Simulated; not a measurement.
# Cl6K2Mn, r2SCAN: a self-consistent calculation at fixed positions

Program: an electronic-structure code (development build), plane waves with its own PAW datasets. The cell is a slab in vacuum. It was generated, and needn't be a real material.

## Input

Lengths are in Å, energies in eV and positions fractional. Keys for the starting density, mixing and convergence are left out.

```yaml
crystal:
  lattice:
    - [6.75128, 0.0, 0.0]
    - [3.360356, 5.881538, 0.0]
    - [0.0, 0.0, 19.75621922]
  atoms:
    - { symbol: Cl, position: [0.035402, 0.494153, 0.56183462] }
    - { symbol: Cl, position: [0.125551, 0.662333, 0.43072256] }
    - { symbol: Cl, position: [0.701671, 0.14059, 0.43024426] }
    - { symbol: Cl, position: [0.516463, 0.995023, 0.56138344] }
    - { symbol: Cl, position: [0.008915, 0.966758, 0.56227885] }
    - { symbol: Cl, position: [0.680522, 0.647576, 0.438814] }
    - { symbol: K, position: [0.528641, 0.483607, 0.56975574] }
    - { symbol: K, position: [0.168226, 0.161069, 0.43259682] }
    - { symbol: Mn, position: [0.819209, 0.804877, 0.50674206] }
kpoints:
  mp_grid: { grid: [3, 3, 1], shift: [0.5, 0.0, 0.0] }
magnetization:
  spin_polarized: false
scf:
  occupations: { method: fermi_dirac, width: 0.1283 }
  lower_state_search: "off"
hamiltonian:
  pseudopotentials: { kind: paw }
  xc: r2scan
efield:
  axis: 3
  dipole_correction: true
basis:
  ecutwfc: 500
```

## Result

- Free energy: -13501.8711 eV per cell, -1500.2079 eV per atom (its zero depends on the PAW datasets)
- Energy extrapolated to zero smearing: -13501.6080 eV per cell
- Valence electrons: 75
- k-points at the start of the run: 5
- Spin: not polarised

Electrons near each atom are the smooth valence density's integral over a sphere (radii in Å: Cl 1.28, K 1.40, Mn 1.40). The spheres may overlap, only waves up to 11 Å⁻¹ are summed, and the values aren't ionic charges.

| Atom | Electrons |
|---|---|
| Cl 1 | 6.26 |
| Cl 2 | 6.21 |
| Cl 3 | 6.17 |
| Cl 4 | 6.30 |
| Cl 5 | 6.22 |
| Cl 6 | 6.25 |
| K 7 | 7.79 |
| K 8 | 7.80 |
| Mn 9 | 14.96 |

Long-wave Fourier components of the smooth valence density, as the integral over the cell of the density times exp(-iG·r), in electrons:

| h k l | d, Å | Re | Im |
|---|---|---|---|
| 0 0 1 | 19.756 | -68.9 | 0.11 |
| 0 0 2 | 9.878 | 52.5 | -0.47 |
| 0 0 3 | 6.585 | -30.6 | 1.19 |
| 0 1 0 | 5.881 | 4.04 | 11.9 |
| 1 0 0 | 5.862 | 7.81 | 12.7 |
| 1 1 0 | 5.849 | -9.48 | 10.3 |
| 0 1 1 | 5.637 | -5.31 | -13.1 |
| 0 1 -1 | 5.637 | -2.83 | -10.7 |
| 1 0 1 | 5.620 | -8.15 | -14.6 |
| 1 0 -1 | 5.620 | -6.92 | -10.5 |
| 1 1 1 | 5.608 | 8.50 | -8.99 |
| 1 1 -1 | 5.608 | 10.6 | -11.0 |
| 0 1 2 | 5.054 | 6.42 | 13.8 |
| 0 1 -2 | 5.054 | 1.85 | 9.81 |

This state isn't known to be the ground state. Spin polarisation was switched off, and a magnetic state may lie much lower.
